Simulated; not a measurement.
# CaB5, PBE: a self-consistent calculation at fixed positions

Program: an electronic-structure code (development build), plane waves with its own PAW datasets. The cell is a crystal's, with a point defect. It was generated, and needn't be a real material.

## Input

Lengths are in Å, energies in eV and positions fractional. Keys for the starting density, mixing and convergence are left out.

```yaml
crystal:
  lattice:
    - [4.01726, 0.030769, 0.144894]
    - [0.030769, 4.081203, -0.023189]
    - [0.144894, -0.023189, 3.956227]
  atoms:
    - { symbol: Ca, position: [0.004034, 0.983281, 0.984543] }
    - { symbol: B, position: [0.474062, 0.496477, 0.793978] }
    - { symbol: B, position: [0.186357, 0.474982, 0.497467] }
    - { symbol: B, position: [0.793542, 0.502848, 0.515685] }
    - { symbol: B, position: [0.498348, 0.207744, 0.500132] }
    - { symbol: B, position: [0.498229, 0.824461, 0.496976] }
kpoints:
  mp_grid: { grid: [5, 5, 5], shift: [0.0, 0.0, 0.0] }
magnetization:
  spin_polarized: false
scf:
  occupations: { method: fermi_dirac }
  lower_state_search: "off"
hamiltonian:
  pseudopotentials: { kind: paw }
  xc: pbe
basis:
  ecutwfc: 420
```

## Result

- Free energy: -2595.4866 eV per cell, -432.5811 eV per atom (its zero depends on the PAW datasets)
- Energy extrapolated to zero smearing: -2595.4543 eV per cell
- Valence electrons: 25
- k-points at the start of the run: 63
- Spin: not polarised

Electrons near each atom are the smooth valence density's integral over a sphere (radii in Å: Ca 1.40, B 1.15). The spheres may overlap, only waves up to 11 Å⁻¹ are summed, and the values aren't ionic charges.

| Atom | Electrons |
|---|---|
| Ca 1 | 8.48 |
| B 2 | 3.35 |
| B 3 | 3.46 |
| B 4 | 3.59 |
| B 5 | 3.70 |
| B 6 | 3.32 |

Long-wave Fourier components of the smooth valence density, as its integral over the cell times exp(-iG·r), in electrons:

| h k l | d, Å | Re | Im |
|---|---|---|---|
| 0 1 0 | 4.081 | 2.44 | 0.25 |
| 1 0 0 | 4.009 | 2.36 | -0.45 |
| 0 0 1 | 3.948 | -0.56 | 2.68 |
| 1 0 1 | 2.921 | 7.04 | -0.97 |
| 1 1 0 | 2.883 | 4.44 | 0.62 |
| 0 1 -1 | 2.855 | 6.67 | 1.78 |
| 1 -1 0 | 2.837 | 4.87 | -0.70 |
| 0 1 1 | 2.820 | 6.55 | 0.04 |
| 1 0 -1 | 2.716 | 6.35 | 0.37 |
| 1 1 1 | 2.378 | 6.07 | 1.64 |
| 1 -1 1 | 2.373 | 5.85 | 0.76 |
| 1 1 -1 | 2.281 | 5.85 | -0.77 |
| 1 -1 -1 | 2.241 | 5.17 | -1.39 |
| 0 2 0 | 2.040 | 4.48 | 1.12 |

This state isn't known to be the ground state.
